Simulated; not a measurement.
# Ti4Sb4, r2SCAN: a self-consistent calculation at fixed positions

Program: an electronic-structure code (development build), plane waves with its own PAW datasets. The cell is strained, with displaced atoms. It was generated, and needn't be a real material.

## Input

Lengths are in Å, energies in eV and positions fractional. Keys for the starting density, mixing and convergence are left out.

```yaml
crystal:
  lattice:
    - [5.954596, 3.528376, 0.048161]
    - [-2.081819, 3.696304, 0.047151]
    - [1.937162, 3.696162, 6.075751]
  atoms:
    - { symbol: Ti, position: [0.012974, 0.987243, 0.993233] }
    - { symbol: Ti, position: [0.49643, 0.51105, 0.995484] }
    - { symbol: Ti, position: [0.22837, 0.244787, 0.509209] }
    - { symbol: Ti, position: [0.73809, 0.739742, 0.511] }
    - { symbol: Sb, position: [0.0477, 0.378427, 0.252273] }
    - { symbol: Sb, position: [0.55104, 0.868506, 0.238022] }
    - { symbol: Sb, position: [0.464425, 0.124504, 0.741286] }
    - { symbol: Sb, position: [0.951978, 0.618421, 0.75844] }
kpoints:
  mp_grid: { grid: [3, 5, 3], shift: [0.5, 0.5, 0.0] }
magnetization:
  spin_polarized: false
scf:
  occupations: { method: fermi_dirac }
  lower_state_search: "off"
hamiltonian:
  pseudopotentials: { kind: paw }
  xc: r2scan
basis:
  ecutwfc: 500
```

## Result

- Free energy: -36018.2385 eV per cell, -4502.2798 eV per atom (its zero depends on the PAW datasets)
- Energy extrapolated to zero smearing: -36018.1488 eV per cell
- Valence electrons: 108
- k-points at the start of the run: 23
- Spin: not polarised

Electrons near each atom are the smooth valence density's integral over a sphere (radii in Å: Ti 1.40, Sb 1.40). The spheres may overlap, only waves up to 11 Å⁻¹ are summed, and the values aren't ionic charges.

| Atom | Electrons |
|---|---|
| Ti 1 | 10.84 |
| Ti 2 | 10.86 |
| Ti 3 | 10.82 |
| Ti 4 | 10.82 |
| Sb 5 | 13.37 |
| Sb 6 | 13.30 |
| Sb 7 | 13.38 |
| Sb 8 | 13.37 |

Long-wave Fourier components of the smooth valence density, as its integral over the cell times exp(-iG·r), in electrons:

| h k l | d, Å | Re | Im |
|---|---|---|---|
| 1 0 1 | 6.037 | -1.23 | -0.62 |
| 0 0 1 | 6.027 | 0.80 | 2.06 |
| 1 0 0 | 5.966 | 0.41 | 0.22 |
| 0 1 1 | 4.029 | 0.69 | 3.21 |
| 0 1 0 | 3.972 | -1.07 | 1.49 |
| 1 1 1 | 3.651 | 13.4 | 1.51 |
| 1 -1 0 | 3.581 | 13.2 | 1.14 |
| 1 0 2 | 3.495 | 0.74 | 2.24 |
| 2 0 1 | 3.460 | 11.0 | 2.70 |
| 1 0 -1 | 3.454 | 0.28 | -0.17 |
| 1 1 2 | 3.160 | 32.1 | 1.04 |
| 1 -1 -1 | 3.095 | -32.1 | -1.09 |
| 1 1 0 | 3.086 | -31.9 | -2.45 |
| 1 -1 1 | 3.062 | 31.3 | -0.61 |

This state isn't known to be the ground state.
